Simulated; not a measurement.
# Tl3Pd3Sm3, PBE: a self-consistent calculation at fixed positions

Program: an electronic-structure code (development build), plane waves with its own PAW datasets. The cell is a known structure type with other elements put in, at an estimated volume. It was generated, and needn't be a real material.

## Input

Lengths are in Å, energies in eV and positions fractional. Keys for the starting density, mixing and convergence are left out.

```yaml
crystal:
  lattice:
    - [3.8735829, 6.70923944, 0.0]
    - [-3.8735829, 6.70923944, 0.0]
    - [0.0, 0.0, 3.79776744]
  atoms:
    - { symbol: Tl, position: [0.245, 0.755, 0.0] }
    - { symbol: Tl, position: [0.755, 0.0, 0.0] }
    - { symbol: Tl, position: [0.0, 0.245, 0.0] }
    - { symbol: Pd, position: [0.0, 0.0, 0.5], spin: 1.0 }
    - { symbol: Pd, position: [0.3333, 0.3334, 0.0], spin: -1.0 }
    - { symbol: Pd, position: [0.6667, 0.6666, 0.0], spin: 1.0 }
    - { symbol: Sm, position: [0.585, 0.415, 0.5], spin: -5.0 }
    - { symbol: Sm, position: [0.415, 0.0, 0.5], spin: 5.0 }
    - { symbol: Sm, position: [0.0, 0.585, 0.5], spin: -5.0 }
kpoints:
  mp_grid: { grid: [3, 3, 5], shift: [0.0, 0.0, 0.5] }
magnetization:
  spin_polarized: true
scf:
  occupations: { method: fermi_dirac }
hamiltonian:
  pseudopotentials: { kind: paw }
  xc: pbe
basis:
  ecutwfc: 420
```

## Result

- Free energy: -79989.4187 eV per cell, -8887.7132 eV per atom (its zero depends on the PAW datasets)
- Energy extrapolated to zero smearing: -79989.0291 eV per cell
- Valence electrons: 141
- k-points at the start of the run: 15
- Spin: collinear
- Total spin moment of the cell: about -5.8 μB

Electrons near each atom are the smooth valence density's integral over a sphere (radii in Å: Tl 1.40, Pd 1.40, Sm 1.40). The spheres may overlap, only waves up to 11 Å⁻¹ are summed, and the values aren't ionic charges. The spin moments are the program's own, from other spheres that don't overlap.

| Atom | Electrons | Spin moment, μB |
|---|---|---|
| Tl 1 | 11.49 | 0.00 |
| Tl 2 | 11.49 | -0.01 |
| Tl 3 | 11.49 | 0.00 |
| Pd 4 | 17.55 | 0.00 |
| Pd 5 | 17.35 | 0.02 |
| Pd 6 | 17.35 | 0.02 |
| Sm 7 | 13.80 | -5.55 |
| Sm 8 | 13.80 | 5.55 |
| Sm 9 | 13.80 | -5.55 |

Long-wave Fourier components of the smooth valence density, as its integral over the cell times exp(-iG·r), in electrons:

| h k l | d, Å | Re | Im |
|---|---|---|---|
| 0 1 0 | 6.709 | 1.99 | 0.00 |
| 1 0 0 | 6.709 | 2.01 | 0.00 |
| 1 1 0 | 6.709 | 2.00 | 0.00 |
| 1 -1 0 | 3.874 | 19.9 | -3.47 |
| 1 2 0 | 3.874 | 19.9 | -3.46 |
| 2 1 0 | 3.874 | 19.9 | 3.46 |
| 0 0 1 | 3.798 | 7.64 | 0.00 |
| 0 2 0 | 3.355 | 11.2 | 0.00 |
| 2 0 0 | 3.355 | 11.2 | 0.00 |
| 2 2 0 | 3.355 | 11.2 | 0.00 |
| 0 1 1 | 3.305 | -10.2 | 0.00 |
| 0 1 -1 | 3.305 | -10.2 | 0.00 |
| 1 0 1 | 3.305 | -10.2 | 0.00 |
| 1 0 -1 | 3.305 | -10.2 | 0.00 |

This state isn't known to be the ground state. An open f shell has many self-consistent states, and a run often ends in a higher one.
